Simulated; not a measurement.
# K2Cl2F8, PBE: a self-consistent calculation at fixed positions

Program: an electronic-structure code (development build), plane waves with its own PAW datasets. The cell is a known structure type with other elements put in, at an estimated volume. It was generated, and needn't be a real material.

## Input

Lengths are in Å, energies in eV and positions fractional. Keys for the starting density, mixing and convergence are left out.

```yaml
crystal:
  lattice:
    - [0.0, 6.092787, 0.0]
    - [6.092787, 0.0, 0.0]
    - [3.046394, 3.046394, -5.478476]
  atoms:
    - { symbol: K, position: [0.0, 0.0, 0.0] }
    - { symbol: K, position: [0.5, 0.5, 0.0] }
    - { symbol: Cl, position: [0.75, 0.25, 0.5] }
    - { symbol: Cl, position: [0.25, 0.75, 0.5] }
    - { symbol: F, position: [0.808, 0.308, 0.706] }
    - { symbol: F, position: [0.308, 0.486, 0.706] }
    - { symbol: F, position: [0.486, 0.986, 0.706] }
    - { symbol: F, position: [0.986, 0.808, 0.706] }
    - { symbol: F, position: [0.692, 0.514, 0.294] }
    - { symbol: F, position: [0.192, 0.692, 0.294] }
    - { symbol: F, position: [0.014, 0.192, 0.294] }
    - { symbol: F, position: [0.514, 0.014, 0.294] }
kpoints:
  mp_grid: { grid: [4, 4, 4], shift: [0.0, 0.0, 0.0] }
magnetization:
  spin_polarized: false
scf:
  occupations: { method: fermi_dirac }
  lower_state_search: "off"
hamiltonian:
  pseudopotentials: { kind: paw }
  xc: pbe
basis:
  ecutwfc: 420
```

## Result

- Free energy: -11687.7047 eV per cell, -973.9754 eV per atom (its zero depends on the PAW datasets)
- Energy extrapolated to zero smearing: -11687.4657 eV per cell
- Valence electrons: 88
- k-points at the start of the run: 13
- Spin: not polarised

Electrons near each atom are the smooth valence density's integral over a sphere (radii in Å: K 1.40, Cl 1.28, F 0.96). The spheres may overlap, only waves up to 11 Å⁻¹ are summed, and the values aren't ionic charges.

| Atom | Electrons |
|---|---|
| K 1 | 7.81 |
| K 2 | 7.81 |
| Cl 3 | 6.74 |
| Cl 4 | 6.74 |
| F 5 | 6.67 |
| F 6 | 6.67 |
| F 7 | 6.67 |
| F 8 | 6.67 |
| F 9 | 6.67 |
| F 10 | 6.67 |
| F 11 | 6.67 |
| F 12 | 6.67 |

Long-wave Fourier components of the smooth valence density, as its integral over the cell times exp(-iG·r), in electrons:

| h k l | d, Å | Re | Im |
|---|---|---|---|
| 0 0 1 | 5.479 | -10.6 | 0.00 |
| 1 1 1 | 4.308 | -10.2 | 0.00 |
| 1 -1 0 | 4.308 | -10.2 | 0.00 |
| 1 1 2 | 3.386 | 22.1 | 0.00 |
| 1 -1 -1 | 3.386 | 22.1 | 0.00 |
| 1 1 0 | 3.386 | 22.1 | 0.00 |
| 1 -1 1 | 3.386 | 22.1 | 0.00 |
| 0 2 1 | 3.046 | -2.48 | 0.00 |
| 2 0 1 | 3.046 | -2.48 | 0.00 |
| 0 0 2 | 2.739 | -20.1 | 0.00 |
| 0 2 0 | 2.663 | 8.62 | 0.00 |
| 0 2 2 | 2.663 | 8.62 | 0.00 |
| 2 0 0 | 2.663 | 8.62 | 0.00 |
| 2 0 2 | 2.663 | 8.62 | 0.00 |

This state isn't known to be the ground state.
